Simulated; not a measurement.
# In8Au4Ca4, RPBE: a self-consistent calculation at fixed positions

Program: an electronic-structure code (development build), plane waves with its own PAW datasets. The cell is a slab in vacuum. It was generated, and needn't be a real material.

## Input

Lengths are in Å, energies in eV and positions fractional. Keys for the starting density, mixing and convergence are left out.

```yaml
crystal:
  lattice:
    - [4.512016, 0.0, 0.0]
    - [2.171432, 5.315987, 0.0]
    - [0.0, 0.0, 30.47678956]
  atoms:
    - { symbol: In, position: [0.334899, 0.279939, 0.34162009] }
    - { symbol: In, position: [0.336984, 0.290828, 0.57723908] }
    - { symbol: In, position: [0.703475, 0.691598, 0.45671314] }
    - { symbol: In, position: [0.588128, 0.732164, 0.70276272] }
    - { symbol: In, position: [0.658197, 0.742831, 0.35732371] }
    - { symbol: In, position: [0.610766, 0.741759, 0.59841409] }
    - { symbol: In, position: [0.376964, 0.252607, 0.47999287] }
    - { symbol: In, position: [0.348288, 0.243473, 0.72109923] }
    - { symbol: Au, position: [0.75295, 0.448681, 0.27890077] }
    - { symbol: Au, position: [0.766575, 0.440076, 0.53460936] }
    - { symbol: Au, position: [0.161656, 0.589488, 0.41308374] }
    - { symbol: Au, position: [0.242374, 0.565846, 0.65753207] }
    - { symbol: Ca, position: [0.077421, 0.881899, 0.29039932] }
    - { symbol: Ca, position: [0.029427, 0.875865, 0.53476484] }
    - { symbol: Ca, position: [0.891417, 0.116052, 0.40372041] }
    - { symbol: Ca, position: [0.883789, 0.117292, 0.65755387] }
kpoints:
  mp_grid: { grid: [4, 4, 1], shift: [0.0, 0.5, 0.0] }
magnetization:
  spin_polarized: false
scf:
  occupations: { method: fermi_dirac, width: 0.0614 }
  lower_state_search: "off"
hamiltonian:
  pseudopotentials: { kind: paw }
  xc: rpbe
efield:
  axis: 3
  dipole_correction: true
basis:
  ecutwfc: 420
```

## Result

- Free energy: -104790.5438 eV per cell, -6549.4090 eV per atom (its zero depends on the PAW datasets)
- Energy extrapolated to zero smearing: -104790.4872 eV per cell
- Valence electrons: 220
- k-points at the start of the run: 8
- Spin: not polarised

Electrons near each atom are the smooth valence density's integral over a sphere (radii in Å: In 1.40, Au 1.40, Ca 1.40). The spheres may overlap, only waves up to 11 Å⁻¹ are summed, and the values aren't ionic charges.

| Atom | Electrons |
|---|---|
| In 1 | 11.53 |
| In 2 | 11.59 |
| In 3 | 11.75 |
| In 4 | 11.53 |
| In 5 | 11.59 |
| In 6 | 11.62 |
| In 7 | 11.53 |
| In 8 | 11.50 |
| Au 9 | 17.77 |
| Au 10 | 18.07 |
| Au 11 | 18.16 |
| Au 12 | 18.03 |
| Ca 13 | 8.40 |
| Ca 14 | 8.50 |
| Ca 15 | 8.54 |
| Ca 16 | 8.49 |

Long-wave Fourier components of the smooth valence density, as the integral over the cell of the density times exp(-iG·r), in electrons:

| h k l | d, Å | Re | Im |
|---|---|---|---|
| 0 0 1 | 30.477 | -143 | -0.78 |
| 0 0 2 | 15.238 | 4.67 | -1.37 |
| 0 0 3 | 10.159 | 45.9 | 1.55 |
| 0 0 4 | 7.619 | -3.11 | 2.77 |
| 0 0 5 | 6.095 | -27.1 | -2.72 |
| 0 1 0 | 5.316 | -46.1 | 4.02 |
| 0 1 1 | 5.237 | 30.7 | 0.26 |
| 0 1 -1 | 5.237 | 29.9 | -9.06 |
| 0 0 6 | 5.080 | 0.00 | -8.85 |
| 0 1 2 | 5.019 | -5.45 | 2.36 |
| 0 1 -2 | 5.019 | -1.15 | -1.42 |
| 0 1 3 | 4.710 | 3.09 | 2.95 |
| 0 1 -3 | 4.710 | -12.6 | 18.1 |
| 0 1 4 | 4.360 | -18.8 | -18.8 |

This state isn't known to be the ground state.
